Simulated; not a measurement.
# Sc, CAM-B3LYP: a self-consistent calculation at fixed positions

Program: an electronic-structure code (development build), plane waves with its own PAW datasets. The system is an isolated atom, molecule or cluster in a periodic box.

## Input

Lengths are in Å, energies in eV and positions fractional. Keys for the starting density, mixing and convergence are left out.

```yaml
crystal:
  lattice:
    - [9.933484, 0.0, 0.0]
    - [0.0, 10.164197, 0.0]
    - [0.0, 0.0, 9.812289]
  atoms:
    - { symbol: Sc, position: [0.5, 0.5, 0.5], spin: 1.0 }
kpoints:
  mp_grid: { grid: [1, 1, 1], shift: [0, 0, 0] }
magnetization:
  spin_polarized: true
scf:
  occupations: { method: gaussian, width: 0.1164 }
hamiltonian:
  pseudopotentials: { kind: paw }
  xc: cam_b3lyp
basis:
  ecutwfc: 420
```

## Result

- Free energy: -2138.8217 eV per cell, -2138.8217 eV per atom (its zero depends on the PAW datasets)
- Energy extrapolated to zero smearing: -2138.8217 eV per cell
- Valence electrons: 11
- k-points at the start of the run: 1
- Spin: collinear
- Total spin moment of the cell: about 1.0 μB

Electrons near each atom are the smooth valence density's integral over a sphere (radii in Å: Sc 1.40). The spheres may overlap, only waves up to 11 Å⁻¹ are summed, and the values aren't ionic charges. The spin moments are the program's own, from other spheres that don't overlap.

| Atom | Electrons | Spin moment, μB |
|---|---|---|
| Sc 1 | 9.22 | 1.00 |

Long-wave Fourier components of the smooth valence density, as its integral over the cell times exp(-iG·r), in electrons:

| h k l | d, Å | Re | Im |
|---|---|---|---|
| 0 1 0 | 10.164 | -10.2 | 0.00 |
| 1 0 0 | 9.934 | -10.2 | 0.00 |
| 0 0 1 | 9.812 | -10.2 | 0.00 |
| 1 1 0 | 7.104 | 9.50 | 0.00 |
| 1 -1 0 | 7.104 | 9.50 | 0.00 |
| 0 1 1 | 7.059 | 9.51 | 0.00 |
| 0 1 -1 | 7.059 | 9.51 | 0.00 |
| 1 0 1 | 6.981 | 9.48 | 0.00 |
| 1 0 -1 | 6.981 | 9.48 | 0.00 |
| 1 1 1 | 5.754 | -8.93 | 0.00 |
| 1 1 -1 | 5.754 | -8.93 | 0.00 |
| 1 -1 1 | 5.754 | -8.93 | 0.00 |
| 1 -1 -1 | 5.754 | -8.93 | 0.00 |
| 0 2 0 | 5.082 | 8.52 | 0.00 |

This state isn't known to be the ground state.
